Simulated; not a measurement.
# PSi, r2SCAN: a self-consistent calculation at fixed positions

Program: an electronic-structure code (development build), plane waves with its own PAW datasets. The system is an isolated atom, molecule or cluster in a periodic box.

## Input

Lengths are in Å, energies in eV and positions fractional. Keys for the starting density, mixing and convergence are left out.

```yaml
crystal:
  lattice:
    - [10.565067, 0.0, 0.0]
    - [0.0, 10.565067, 0.0]
    - [0.0, 0.0, 10.565067]
  atoms:
    - { symbol: P, position: [0.5, 0.5, 0.39277477], spin: 1.5 }
    - { symbol: Si, position: [0.5, 0.5, 0.60722523], spin: 1.5 }
kpoints:
  mp_grid: { grid: [1, 1, 1], shift: [0.0, 0.0, 0.0] }
magnetization:
  spin_polarized: true
scf:
  occupations: { method: fermi_dirac }
hamiltonian:
  pseudopotentials: { kind: paw }
  xc: r2scan
basis:
  ecutwfc: 500
```

## Result

- Free energy: -1393.6315 eV per cell, -696.8157 eV per atom (its zero depends on the PAW datasets)
- Energy extrapolated to zero smearing: -1393.6209 eV per cell
- Valence electrons: 9
- k-points at the start of the run: 1 (the crystal's symmetry wasn't imposed)
- Spin: collinear
- Total spin moment of the cell: about 1.0 μB

Electrons near each atom are the smooth valence density's integral over a sphere (radii in Å: P 1.39, Si 1.40). The spheres may overlap, only waves up to 11 Å⁻¹ are summed, and the values aren't ionic charges. The spin moments are the program's own, from other spheres that don't overlap.

| Atom | Electrons | Spin moment, μB |
|---|---|---|
| P 1 | 4.08 | 0.34 |
| Si 2 | 2.81 | 0.03 |

Long-wave Fourier components of the smooth valence density, as its integral over the cell times exp(-iG·r), in electrons:

| h k l | d, Å | Re | Im |
|---|---|---|---|
| 0 0 1 | 10.565 | -6.34 | -0.77 |
| 0 1 0 | 10.565 | -8.17 | 0.00 |
| 1 0 0 | 10.565 | -8.17 | 0.00 |
| 0 1 1 | 7.471 | 5.76 | 0.73 |
| 0 1 -1 | 7.471 | 5.76 | -0.73 |
| 1 0 1 | 7.471 | 5.76 | 0.73 |
| 1 0 -1 | 7.471 | 5.76 | -0.73 |
| 1 1 0 | 7.471 | 7.30 | 0.00 |
| 1 -1 0 | 7.471 | 7.53 | 0.00 |
| 1 1 1 | 6.100 | -5.14 | -0.68 |
| 1 1 -1 | 6.100 | -5.14 | 0.68 |
| 1 -1 1 | 6.100 | -5.32 | -0.69 |
| 1 -1 -1 | 6.100 | -5.32 | 0.69 |
| 0 0 2 | 5.282 | 1.40 | 1.15 |

This state isn't known to be the ground state.
